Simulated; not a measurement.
# La3Os2O10, PBE: a self-consistent calculation at fixed positions

Program: an electronic-structure code (development build), plane waves with its own PAW datasets. The cell matches entry 1004047 of the Crystallography Open Database, at 0.994 times its volume per atom.

## Input

Lengths are in Å, energies in eV and positions fractional. Keys for the starting density, mixing and convergence are left out.

```yaml
crystal:
  lattice:
    - [3.948166, 3.974118, 0.0]
    - [3.948166, -3.974118, 0.0]
    - [3.021827, 0.0, -6.262108]
  atoms:
    - { symbol: La, position: [0.5, 0.5, 0.0] }
    - { symbol: La, position: [0.24319, 0.75681, 0.5] }
    - { symbol: La, position: [0.75681, 0.24319, 0.5] }
    - { symbol: Os, position: [0.13397, 0.13397, 0.82162] }
    - { symbol: Os, position: [0.86603, 0.86603, 0.17838] }
    - { symbol: O, position: [0.86059, 0.86059, 0.8941] }
    - { symbol: O, position: [0.13941, 0.13941, 0.1059] }
    - { symbol: O, position: [0.37728, 0.90258, 0.78779] }
    - { symbol: O, position: [0.09742, 0.62272, 0.21221] }
    - { symbol: O, position: [0.62272, 0.09742, 0.21221] }
    - { symbol: O, position: [0.90258, 0.37728, 0.78779] }
    - { symbol: O, position: [0.40242, 0.40242, 0.71862] }
    - { symbol: O, position: [0.59758, 0.59758, 0.28138] }
    - { symbol: O, position: [0.17857, 0.17857, 0.52311] }
    - { symbol: O, position: [0.82143, 0.82143, 0.47689] }
kpoints:
  mp_grid: { grid: [4, 4, 3], shift: [0.0, 0.0, 0.0] }
magnetization:
  spin_polarized: false
scf:
  occupations: { method: fermi_dirac }
  lower_state_search: "off"
hamiltonian:
  pseudopotentials: { kind: paw }
  xc: pbe
basis:
  ecutwfc: 420
```

## Result

- Free energy: -47203.8432 eV per cell, -3146.9229 eV per atom (its zero depends on the PAW datasets)
- Energy extrapolated to zero smearing: -47203.7544 eV per cell
- Valence electrons: 125
- k-points at the start of the run: 17
- Spin: not polarised

Electrons near each atom are the smooth valence density's integral over a sphere (radii in Å: La 1.40, Os 1.40, O 0.95). The spheres may overlap, only waves up to 11 Å⁻¹ are summed, and the values aren't ionic charges.

| Atom | Electrons |
|---|---|
| La 1 | 8.18 |
| La 2 | 8.20 |
| La 3 | 8.20 |
| Os 4 | 15.91 |
| Os 5 | 15.91 |
| O 6 | 5.71 |
| O 7 | 5.71 |
| O 8 | 5.71 |
| O 9 | 5.71 |
| O 10 | 5.71 |
| O 11 | 5.71 |
| O 12 | 5.79 |
| O 13 | 5.79 |
| O 14 | 5.72 |
| O 15 | 5.72 |

Long-wave Fourier components of the smooth valence density, as its integral over the cell times exp(-iG·r), in electrons:

| h k l | d, Å | Re | Im |
|---|---|---|---|
| 0 0 1 | 6.262 | 4.25 | 0.00 |
| 0 1 0 | 5.300 | 14.1 | 0.00 |
| 1 0 0 | 5.300 | 14.1 | 0.00 |
| 0 1 1 | 4.904 | 22.6 | 0.00 |
| 1 0 1 | 4.904 | 22.6 | 0.00 |
| 1 -1 0 | 3.974 | 26.8 | 0.00 |
| 1 1 1 | 3.906 | 21.2 | 0.00 |
| 1 1 0 | 3.556 | 5.10 | 0.00 |
| 0 1 -1 | 3.522 | -14.1 | 0.00 |
| 1 0 -1 | 3.522 | -14.1 | 0.00 |
| 1 -1 1 | 3.355 | 14.4 | 0.00 |
| 1 -1 -1 | 3.355 | 14.4 | 0.00 |
| 0 1 2 | 3.185 | -0.09 | 0.00 |
| 1 0 2 | 3.185 | -0.09 | 0.00 |

This state isn't known to be the ground state.
